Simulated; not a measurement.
# Ge4Bi4Mg2, a composed functional: a self-consistent calculation at fixed positions

Program: an electronic-structure code (development build), plane waves with its own PAW datasets. The cell is a known structure type with other elements put in, at an estimated volume. It was generated, and needn't be a real material.

## Input

Lengths are in Å, energies in eV and positions fractional. Keys for the starting density, mixing and convergence are left out.

```yaml
crystal:
  lattice:
    - [7.624596, 0.0, 0.0]
    - [0.0, 7.624596, 0.0]
    - [0.0, 0.0, 4.4939]
  atoms:
    - { symbol: Ge, position: [0.38016, 0.88016, 0.0] }
    - { symbol: Ge, position: [0.11984, 0.38016, 0.0] }
    - { symbol: Ge, position: [0.61984, 0.11984, 0.0] }
    - { symbol: Ge, position: [0.88016, 0.61984, 0.0] }
    - { symbol: Bi, position: [0.17852, 0.67852, 0.5] }
    - { symbol: Bi, position: [0.32148, 0.17852, 0.5] }
    - { symbol: Bi, position: [0.82148, 0.32148, 0.5] }
    - { symbol: Bi, position: [0.67852, 0.82148, 0.5] }
    - { symbol: Mg, position: [0.0, 0.0, 0.0] }
    - { symbol: Mg, position: [0.5, 0.5, 0.0] }
kpoints:
  mp_grid: { grid: [3, 3, 4], shift: [0.0, 0.0, 0.0] }
magnetization:
  spin_polarized: false
scf:
  occupations: { method: fermi_dirac, width: 0.1259 }
  lower_state_search: "off"
hamiltonian:
  pseudopotentials: { kind: paw }
  xc: { exchange: rpw86, correlation: pbe }
basis:
  ecutwfc: 420
```

## Result

- Free energy: -71099.3093 eV per cell, -7109.9309 eV per atom (its zero depends on the PAW datasets)
- Energy extrapolated to zero smearing: -71099.1332 eV per cell
- Valence electrons: 136
- k-points at the start of the run: 9
- Spin: not polarised

Electrons near each atom are the smooth valence density's integral over a sphere (radii in Å: Ge 1.40, Bi 1.40, Mg 1.40). The spheres may overlap, only waves up to 11 Å⁻¹ are summed, and the values aren't ionic charges.

| Atom | Electrons |
|---|---|
| Ge 1 | 12.81 |
| Ge 2 | 12.81 |
| Ge 3 | 12.81 |
| Ge 4 | 12.81 |
| Bi 5 | 12.78 |
| Bi 6 | 12.78 |
| Bi 7 | 12.78 |
| Bi 8 | 12.78 |
| Mg 9 | 8.77 |
| Mg 10 | 8.77 |

Long-wave Fourier components of the smooth valence density, as its integral over the cell times exp(-iG·r), in electrons:

| h k l | d, Å | Re | Im |
|---|---|---|---|
| 1 1 0 | 5.391 | -17.7 | 0.00 |
| 1 -1 0 | 5.391 | -17.7 | 0.00 |
| 0 0 1 | 4.494 | 19.1 | 0.00 |
| 0 2 0 | 3.812 | -6.15 | 0.00 |
| 2 0 0 | 3.812 | -6.15 | 0.00 |
| 1 1 1 | 3.452 | -0.44 | 0.00 |
| 1 1 -1 | 3.452 | -0.44 | 0.00 |
| 1 -1 1 | 3.452 | -0.44 | 0.00 |
| 1 -1 -1 | 3.452 | -0.44 | 0.00 |
| 1 2 0 | 3.410 | 3.06 | 0.00 |
| 1 -2 0 | 3.410 | -3.06 | 0.00 |
| 2 1 0 | 3.410 | -3.06 | 0.00 |
| 2 -1 0 | 3.410 | 3.06 | 0.00 |
| 0 2 1 | 2.907 | 35.2 | 0.00 |

This state isn't known to be the ground state.
